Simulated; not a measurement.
# Lu2I2O2, PBE: a self-consistent calculation at fixed positions

Program: an electronic-structure code (development build), plane waves with its own PAW datasets. The cell matches entry 2216822 of the Crystallography Open Database, at 1.049 times its volume per atom.

## Input

Lengths are in Å, energies in eV and positions fractional. Keys for the starting density, mixing and convergence are left out.

```yaml
crystal:
  lattice:
    - [3.920926, 0.0, 0.0]
    - [0.0, 3.920926, 0.0]
    - [0.0, 0.0, 9.337667]
  atoms:
    - { symbol: Lu, position: [0.75, 0.75, 0.38386] }
    - { symbol: Lu, position: [0.25, 0.25, 0.61614] }
    - { symbol: I, position: [0.25, 0.25, 0.17918] }
    - { symbol: I, position: [0.75, 0.75, 0.82082] }
    - { symbol: O, position: [0.75, 0.25, 0.5] }
    - { symbol: O, position: [0.25, 0.75, 0.5] }
kpoints:
  mp_grid: { grid: [5, 5, 2], shift: [0.5, 0.5, 0.0] }
magnetization:
  spin_polarized: false
scf:
  occupations: { method: fermi_dirac }
  lower_state_search: "off"
hamiltonian:
  pseudopotentials: { kind: paw }
  xc: pbe
basis:
  ecutwfc: 420
```

## Result

- Free energy: -45636.2516 eV per cell, -7606.0419 eV per atom (its zero depends on the PAW datasets)
- Energy extrapolated to zero smearing: -45636.2516 eV per cell
- Valence electrons: 96
- k-points at the start of the run: 12
- Spin: not polarised

Electrons near each atom are the smooth valence density's integral over a sphere (radii in Å: Lu 1.40, I 1.40, O 0.95). The spheres may overlap, only waves up to 11 Å⁻¹ are summed, and the values aren't ionic charges.

| Atom | Electrons |
|---|---|
| Lu 1 | 22.92 |
| Lu 2 | 22.92 |
| I 3 | 15.12 |
| I 4 | 15.12 |
| O 5 | 5.75 |
| O 6 | 5.75 |

Long-wave Fourier components of the smooth valence density, as its integral over the cell times exp(-iG·r), in electrons:

| h k l | d, Å | Re | Im |
|---|---|---|---|
| 0 0 1 | 9.338 | -33.3 | 0.00 |
| 0 0 2 | 4.669 | -1.34 | 0.00 |
| 0 1 1 | 3.615 | 3.93 | 0.00 |
| 0 1 -1 | 3.615 | -3.93 | 0.00 |
| 1 0 1 | 3.615 | 3.93 | 0.00 |
| 1 0 -1 | 3.615 | -3.93 | 0.00 |
| 0 0 3 | 3.113 | -9.22 | 0.00 |
| 0 1 2 | 3.003 | -49.9 | 0.00 |
| 0 1 -2 | 3.003 | 49.9 | 0.00 |
| 1 0 2 | 3.003 | -49.9 | 0.00 |
| 1 0 -2 | 3.003 | 49.9 | 0.00 |
| 1 1 0 | 2.772 | -42.9 | 0.00 |
| 1 -1 0 | 2.772 | 42.9 | 0.00 |
| 1 1 1 | 2.658 | 7.64 | 0.00 |

This state isn't known to be the ground state.
